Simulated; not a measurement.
# O3PbTi, r2SCAN with spin-orbit coupling: a self-consistent calculation at fixed positions

Program: an electronic-structure code (development build), plane waves with its own PAW datasets. The cell matches entry 1521255 of the Crystallography Open Database, at 1.000 times its volume per atom.

## Input

Lengths are in Å, energies in eV and positions fractional. Keys for the starting density, mixing and convergence are left out.

```yaml
crystal:
  lattice:
    - [3.9039, 0.0, 0.0]
    - [0.0, 3.9039, 0.0]
    - [0.0, 0.0, 4.1348]
  atoms:
    - { symbol: O, position: [0.5, 0.0, 0.613] }
    - { symbol: O, position: [0.0, 0.5, 0.613] }
    - { symbol: O, position: [0.5, 0.5, 0.1339] }
    - { symbol: Pb, position: [0.0, 0.0, 0.0] }
    - { symbol: Ti, position: [0.5, 0.5, 0.5281] }
kpoints:
  mp_grid: { grid: [5, 5, 4], shift: [0.5, 0.5, 0.0] }
magnetization:
  noncollinear: true
  spin_orbit: true
scf:
  occupations: { method: fermi_dirac }
hamiltonian:
  pseudopotentials: { kind: paw_fr }
  xc: r2scan
basis:
  ecutwfc: 500
```

## Result

- Free energy: -16101.0826 eV per cell, -3220.2165 eV per atom (its zero depends on the PAW datasets)
- Energy extrapolated to zero smearing: -16101.0826 eV per cell
- Valence electrons: 44
- k-points at the start of the run: 18
- Spin: spinor wavefunctions, with every site's spin moment under 0.01 μB

Electrons near each atom are the smooth valence density's integral over a sphere (radii in Å: O 0.95, Pb 1.40, Ti 1.40). The spheres may overlap, only waves up to 11 Å⁻¹ are summed, and the values aren't ionic charges.

| Atom | Electrons |
|---|---|
| O 1 | 5.74 |
| O 2 | 5.74 |
| O 3 | 5.84 |
| Pb 4 | 11.83 |
| Ti 5 | 12.49 |

Long-wave Fourier components of the smooth valence density, as its integral over the cell times exp(-iG·r), in electrons:

| h k l | d, Å | Re | Im |
|---|---|---|---|
| 0 0 1 | 4.135 | -3.51 | 4.41 |
| 0 1 0 | 3.904 | -4.33 | 0.00 |
| 1 0 0 | 3.904 | -4.33 | 0.00 |
| 0 1 1 | 2.839 | 10.9 | 2.02 |
| 0 1 -1 | 2.839 | 10.9 | -2.02 |
| 1 0 1 | 2.839 | 10.9 | 2.02 |
| 1 0 -1 | 2.839 | 10.9 | -2.02 |
| 1 1 0 | 2.760 | 9.23 | 0.00 |
| 1 -1 0 | 2.760 | 9.23 | 0.00 |
| 1 1 1 | 2.296 | 7.72 | -6.51 |
| 1 1 -1 | 2.296 | 7.72 | 6.51 |
| 1 -1 1 | 2.296 | 7.72 | -6.51 |
| 1 -1 -1 | 2.296 | 7.72 | 6.51 |
| 0 0 2 | 2.067 | 9.75 | -11.3 |

This state isn't known to be the ground state.
